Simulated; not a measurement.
# MgN2Be2Co2, a composed functional: a self-consistent calculation at fixed positions

Program: an electronic-structure code (development build), plane waves with its own PAW datasets. The cell is a stack of two films. It was generated, and needn't be a real material.

## Input

Lengths are in Å, energies in eV and positions fractional. Keys for the starting density, mixing and convergence are left out.

```yaml
crystal:
  lattice:
    - [2.80845, -0.068345, 0.016572]
    - [0.818752, -2.603118, 0.013376]
    - [0.054269, -0.031474, 9.272398]
  atoms:
    - { symbol: Mg, position: [0.807336, 0.792079, 0.316993] }
    - { symbol: "N", position: [0.150289, 0.101848, 0.478258] }
    - { symbol: "N", position: [0.518269, 0.41134, 0.152472] }
    - { symbol: Be, position: [0.148436, 0.181335, 0.070519] }
    - { symbol: Be, position: [0.514977, 0.438138, 0.54143] }
    - { symbol: Co, position: [0.119526, 0.782609, 0.734913] }
    - { symbol: Co, position: [0.597456, 0.335063, 0.888324] }
kpoints:
  mp_grid: { grid: [7, 7, 2], shift: [0.5, 0.5, 0.0] }
magnetization:
  spin_polarized: false
scf:
  occupations: { method: fermi_dirac }
  lower_state_search: "off"
hamiltonian:
  pseudopotentials: { kind: paw }
  xc: { exchange: r2scan, correlation: pbe }
basis:
  ecutwfc: 500
```

## Result

- Free energy: -13144.7537 eV per cell, -1877.8220 eV per atom (its zero depends on the PAW datasets)
- Energy extrapolated to zero smearing: -13144.6237 eV per cell
- Valence electrons: 58
- k-points at the start of the run: 50
- Spin: not polarised

Electrons near each atom are the smooth valence density's integral over a sphere (radii in Å: Mg 1.40, N 1.02, Be 1.31, Co 1.39). The spheres may overlap, only waves up to 11 Å⁻¹ are summed, and the values aren't ionic charges.

| Atom | Electrons |
|---|---|
| Mg 1 | 9.47 |
| N 2 | 5.02 |
| N 3 | 4.99 |
| Be 4 | 3.06 |
| Be 5 | 3.01 |
| Co 6 | 16.93 |
| Co 7 | 17.01 |

Long-wave Fourier components of the smooth valence density, as its integral over the cell times exp(-iG·r), in electrons:

| h k l | d, Å | Re | Im |
|---|---|---|---|
| 0 0 1 | 9.272 | 4.97 | 13.3 |
| 0 0 2 | 4.636 | -13.2 | 13.6 |
| 0 0 3 | 3.091 | -3.34 | -1.71 |
| 1 0 0 | 2.659 | -0.11 | 2.50 |
| 0 1 0 | 2.582 | -2.14 | 3.84 |
| 1 0 1 | 2.562 | -2.84 | 7.80 |
| 1 0 -1 | 2.549 | -20.9 | 3.41 |
| 0 1 1 | 2.492 | -9.29 | -11.8 |
| 0 1 -1 | 2.484 | -8.06 | -8.88 |
| 0 0 4 | 2.318 | -0.55 | 4.12 |
| 1 0 2 | 2.315 | -19.4 | -3.54 |
| 1 0 -2 | 2.297 | 2.76 | 7.48 |
| 0 1 2 | 2.262 | 3.91 | -18.7 |
| 1 1 0 | 2.251 | 15.4 | 12.5 |

This state isn't known to be the ground state.
